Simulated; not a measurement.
# OK, a composed functional: a self-consistent calculation at fixed positions

Program: an electronic-structure code (development build), plane waves with its own PAW datasets. The system is an isolated atom, molecule or cluster in a periodic box.

## Input

Lengths are in Å, energies in eV and positions fractional. Keys for the starting density, mixing and convergence are left out.

```yaml
crystal:
  lattice:
    - [14.281078, 0.0, 0.0]
    - [0.0, 10.009764, 0.0]
    - [0.0, 0.0, 11.436938]
  atoms:
    - { symbol: O, position: [0.116269, 0.404714, 0.38683] }
    - { symbol: K, position: [0.31287, 0.510751, 0.326924] }
kpoints:
  mp_grid: { grid: [1, 1, 1], shift: [0.0, 0.0, 0.0] }
magnetization:
  spin_polarized: false
scf:
  occupations: { method: fermi_dirac, width: 0.0186 }
  lower_state_search: "off"
hamiltonian:
  pseudopotentials: { kind: paw }
  xc:
    exchange: { pbe: { weight: 1.0, kappa: 1.187, mu: 0.195 } }
    correlation: pbe
basis:
  ecutwfc: 420
```

## Result

- Free energy: -2096.0553 eV per cell, -1048.0276 eV per atom (its zero depends on the PAW datasets)
- Energy extrapolated to zero smearing: -2096.0326 eV per cell
- Valence electrons: 15
- k-points at the start of the run: 1
- Spin: not polarised

Electrons near each atom are the smooth valence density's integral over a sphere (radii in Å: O 0.95, K 1.40). The spheres may overlap, only waves up to 11 Å⁻¹ are summed, and the values aren't ionic charges.

| Atom | Electrons |
|---|---|
| O 1 | 5.25 |
| K 2 | 7.77 |

Long-wave Fourier components of the smooth valence density, as its integral over the cell times exp(-iG·r), in electrons:

| h k l | d, Å | Re | Im |
|---|---|---|---|
| 1 0 0 | 14.281 | 1.83 | -11.9 |
| 0 0 1 | 11.437 | -8.64 | -11.3 |
| 0 1 0 | 10.010 | -13.2 | -3.12 |
| 1 0 1 | 8.927 | -11.3 | 6.11 |
| 1 0 -1 | 8.927 | 6.92 | 7.04 |
| 1 1 0 | 8.197 | -2.87 | 7.72 |
| 1 -1 0 | 8.197 | 0.97 | 13.4 |
| 0 1 1 | 7.532 | 5.58 | 12.5 |
| 0 1 -1 | 7.532 | 9.28 | -7.64 |
| 2 0 0 | 7.141 | -4.65 | -0.86 |
| 1 1 1 | 6.662 | 9.48 | -2.67 |
| 1 1 -1 | 6.662 | -3.34 | -4.77 |
| 1 -1 1 | 6.662 | 10.1 | -8.93 |
| 1 -1 -1 | 6.662 | -10.1 | -6.60 |

This state isn't known to be the ground state.
